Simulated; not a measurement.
# Ni4Si2, PBE: a self-consistent calculation at fixed positions

Program: an electronic-structure code (development build), plane waves with its own PAW datasets. The cell is a known structure type with other elements put in, then strained and with its atoms displaced. It was generated, and needn't be a real material.

## Input

Lengths are in Å, energies in eV and positions fractional. Keys for the starting density, mixing and convergence are left out.

```yaml
crystal:
  lattice:
    - [-2.569579, 2.528115, 2.145755]
    - [2.571713, -2.520644, 2.139226]
    - [2.719445, 2.670509, -2.136615]
  atoms:
    - { symbol: Ni, position: [0.679554, 0.179727, 0.823799] }
    - { symbol: Ni, position: [0.170549, 0.311948, 0.478374] }
    - { symbol: Ni, position: [0.330695, 0.838113, 0.190734] }
    - { symbol: Ni, position: [0.830413, 0.64344, 0.46429] }
    - { symbol: Si, position: [0.207581, 0.193963, 0.990717] }
    - { symbol: Si, position: [0.75077, 0.744142, 0.978744] }
kpoints:
  mp_grid: { grid: [5, 5, 5], shift: [0.0, 0.0, 0.0] }
magnetization:
  spin_polarized: false
scf:
  occupations: { method: fermi_dirac }
  lower_state_search: "off"
hamiltonian:
  pseudopotentials: { kind: paw }
  xc: pbe
basis:
  ecutwfc: 420
```

## Result

- Free energy: -24629.9603 eV per cell, -4104.9934 eV per atom (its zero depends on the PAW datasets)
- Energy extrapolated to zero smearing: -24629.9186 eV per cell
- Valence electrons: 80
- k-points at the start of the run: 63
- Spin: not polarised

Electrons near each atom are the smooth valence density's integral over a sphere (radii in Å: Ni 1.38, Si 1.40). The spheres may overlap, only waves up to 11 Å⁻¹ are summed, and the values aren't ionic charges.

| Atom | Electrons |
|---|---|
| Ni 1 | 18.52 |
| Ni 2 | 18.43 |
| Ni 3 | 18.52 |
| Ni 4 | 18.36 |
| Si 5 | 5.27 |
| Si 6 | 5.24 |

Long-wave Fourier components of the smooth valence density, as its integral over the cell times exp(-iG·r), in electrons:

| h k l | d, Å | Re | Im |
|---|---|---|---|
| 0 0 1 | 3.814 | -13.6 | -5.60 |
| 1 -1 0 | 3.602 | -11.1 | -3.11 |
| 0 1 0 | 3.330 | -0.17 | -2.69 |
| 1 0 -1 | 3.327 | 3.91 | 2.98 |
| 1 0 0 | 3.311 | 1.16 | 0.43 |
| 0 1 -1 | 3.299 | -3.47 | -0.28 |
| 1 -1 -1 | 2.642 | -19.8 | 2.94 |
| 1 -1 1 | 2.596 | -23.4 | -0.28 |
| 1 1 -1 | 2.143 | 43.6 | -1.99 |
| 0 1 1 | 2.103 | 32.9 | 1.53 |
| 1 0 -2 | 2.099 | 32.5 | -3.06 |
| 1 0 1 | 2.087 | -30.9 | 0.00 |
| 0 1 -2 | 2.081 | -29.9 | 1.30 |
| 2 -1 -1 | 2.029 | -33.6 | 6.29 |

This state isn't known to be the ground state.
